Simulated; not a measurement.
# CsZn4As3, PBEsol: a self-consistent calculation at fixed positions

Program: an electronic-structure code (development build), plane waves with its own PAW datasets. The cell is a crystal's, with a point defect. It was generated, and needn't be a real material.

## Input

Lengths are in Å, energies in eV and positions fractional. Keys for the starting density, mixing and convergence are left out.

```yaml
crystal:
  lattice:
    - [4.206291, -0.054112, 0.026442]
    - [-0.054112, 4.17439, -0.047852]
    - [0.065589, -0.118697, 10.220801]
  atoms:
    - { symbol: Cs, position: [0.966219, 0.996048, 0.503515] }
    - { symbol: Zn, position: [0.983065, 0.484267, 0.137473] }
    - { symbol: Zn, position: [0.493195, 0.023332, 0.149884] }
    - { symbol: As, position: [0.99223, 0.475624, 0.829073] }
    - { symbol: Zn, position: [0.557053, 0.011011, 0.831837] }
    - { symbol: As, position: [0.542791, 0.456592, 0.315688] }
    - { symbol: Zn, position: [0.490441, 0.522787, 0.69498] }
    - { symbol: As, position: [0.97306, 0.996365, 0.013236] }
kpoints:
  mp_grid: { grid: [4, 4, 2], shift: [0.0, 0.5, 0.5] }
magnetization:
  spin_polarized: false
scf:
  occupations: { method: fermi_dirac }
  lower_state_search: "off"
hamiltonian:
  pseudopotentials: { kind: paw }
  xc: pbesol
basis:
  ecutwfc: 420
```

## Result

- Free energy: -33147.6167 eV per cell, -4143.4521 eV per atom (its zero depends on the PAW datasets)
- Energy extrapolated to zero smearing: -33147.5554 eV per cell
- Valence electrons: 102
- k-points at the start of the run: 16
- Spin: not polarised

Electrons near each atom are the smooth valence density's integral over a sphere (radii in Å: Cs 1.40, Zn 1.40, As 1.40). The spheres may overlap, only waves up to 11 Å⁻¹ are summed, and the values aren't ionic charges.

| Atom | Electrons |
|---|---|
| Cs 1 | 6.72 |
| Zn 2 | 11.33 |
| Zn 3 | 11.29 |
| As 4 | 13.99 |
| Zn 5 | 11.24 |
| As 6 | 13.96 |
| Zn 7 | 11.32 |
| As 8 | 14.26 |

Long-wave Fourier components of the smooth valence density, as its integral over the cell times exp(-iG·r), in electrons:

| h k l | d, Å | Re | Im |
|---|---|---|---|
| 0 0 1 | 10.218 | 23.4 | 1.21 |
| 0 0 2 | 5.109 | -15.4 | -0.07 |
| 1 0 0 | 4.205 | -1.99 | 10.3 |
| 0 1 0 | 4.173 | -6.55 | -6.31 |
| 1 0 1 | 3.905 | 17.0 | 5.69 |
| 0 1 -1 | 3.894 | 17.2 | 0.02 |
| 1 0 -1 | 3.872 | 15.9 | -1.08 |
| 0 1 1 | 3.832 | 9.44 | -3.30 |
| 0 0 3 | 3.406 | -11.0 | -12.1 |
| 0 1 -2 | 3.268 | 24.7 | 7.80 |
| 1 0 2 | 3.266 | 22.7 | -3.23 |
| 1 0 -2 | 3.227 | 31.6 | 1.34 |
| 0 1 2 | 3.196 | 29.7 | -1.70 |
| 1 -1 0 | 3.001 | -4.97 | 0.37 |

This state isn't known to be the ground state.
